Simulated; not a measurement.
# IrIn8La2, r2SCAN: a self-consistent calculation at fixed positions

Program: an electronic-structure code (development build), plane waves with its own PAW datasets. The cell is a crystal's, with a point defect. It was generated, and needn't be a real material.

## Input

Lengths are in Å, energies in eV and positions fractional. Keys for the starting density, mixing and convergence are left out.

```yaml
crystal:
  lattice:
    - [4.704406, 0.003989, -0.002235]
    - [0.003989, 4.699034, -0.006023]
    - [-0.005847, -0.015758, 12.388615]
  atoms:
    - { symbol: Ir, position: [0.03157, 0.987256, 0.493437], spin: 1.0 }
    - { symbol: In, position: [0.995828, 0.028658, 0.802526] }
    - { symbol: La, position: [0.98037, 0.997807, 0.196896] }
    - { symbol: In, position: [0.523053, 0.055119, 0.000711] }
    - { symbol: La, position: [0.030237, 0.545092, 0.989034] }
    - { symbol: In, position: [0.000985, 0.516017, 0.608233] }
    - { symbol: In, position: [0.500011, 0.003596, 0.621358] }
    - { symbol: In, position: [0.921556, 0.533425, 0.392795] }
    - { symbol: In, position: [0.526518, 0.995878, 0.380392] }
    - { symbol: In, position: [0.475914, 0.500098, 0.803352] }
    - { symbol: In, position: [0.481863, 0.494035, 0.209651] }
kpoints:
  mp_grid: { grid: [4, 4, 2], shift: [0.5, 0.0, 0.5] }
magnetization:
  spin_polarized: true
scf:
  occupations: { method: fermi_dirac }
hamiltonian:
  pseudopotentials: { kind: paw }
  xc: r2scan
basis:
  ecutwfc: 500
```

## Result

- Free energy: -69375.9127 eV per cell, -6306.9012 eV per atom (its zero depends on the PAW datasets)
- Energy extrapolated to zero smearing: -69375.8328 eV per cell
- Valence electrons: 143
- k-points at the start of the run: 16
- Spin: collinear, with every site's spin moment under 0.01 μB

Electrons near each atom are the smooth valence density's integral over a sphere (radii in Å: Ir 1.40, In 1.40, La 1.40). The spheres may overlap, only waves up to 11 Å⁻¹ are summed, and the values aren't ionic charges.

| Atom | Electrons |
|---|---|
| Ir 1 | 16.12 |
| In 2 | 11.41 |
| La 3 | 8.28 |
| In 4 | 11.53 |
| La 5 | 8.28 |
| In 6 | 11.51 |
| In 7 | 11.46 |
| In 8 | 11.66 |
| In 9 | 11.61 |
| In 10 | 11.45 |
| In 11 | 11.53 |

Long-wave Fourier components of the smooth valence density, as its integral over the cell times exp(-iG·r), in electrons:

| h k l | d, Å | Re | Im |
|---|---|---|---|
| 0 0 1 | 12.389 | -16.7 | 1.96 |
| 0 0 2 | 6.194 | 6.50 | 5.49 |
| 1 0 0 | 4.704 | 5.96 | 2.25 |
| 0 1 0 | 4.699 | 13.5 | 0.65 |
| 1 0 -1 | 4.399 | -21.7 | -6.37 |
| 0 1 -1 | 4.397 | -12.1 | -7.69 |
| 1 0 1 | 4.397 | -12.0 | 1.64 |
| 0 1 1 | 4.390 | -7.55 | -3.54 |
| 0 0 3 | 4.130 | -4.17 | -0.74 |
| 0 1 -2 | 3.748 | 17.0 | 0.35 |
| 1 0 -2 | 3.748 | 18.9 | -1.81 |
| 1 0 2 | 3.745 | 9.64 | 2.01 |
| 0 1 2 | 3.739 | 15.3 | 2.69 |
| 1 1 0 | 3.327 | -3.90 | 6.51 |

This state isn't known to be the ground state.
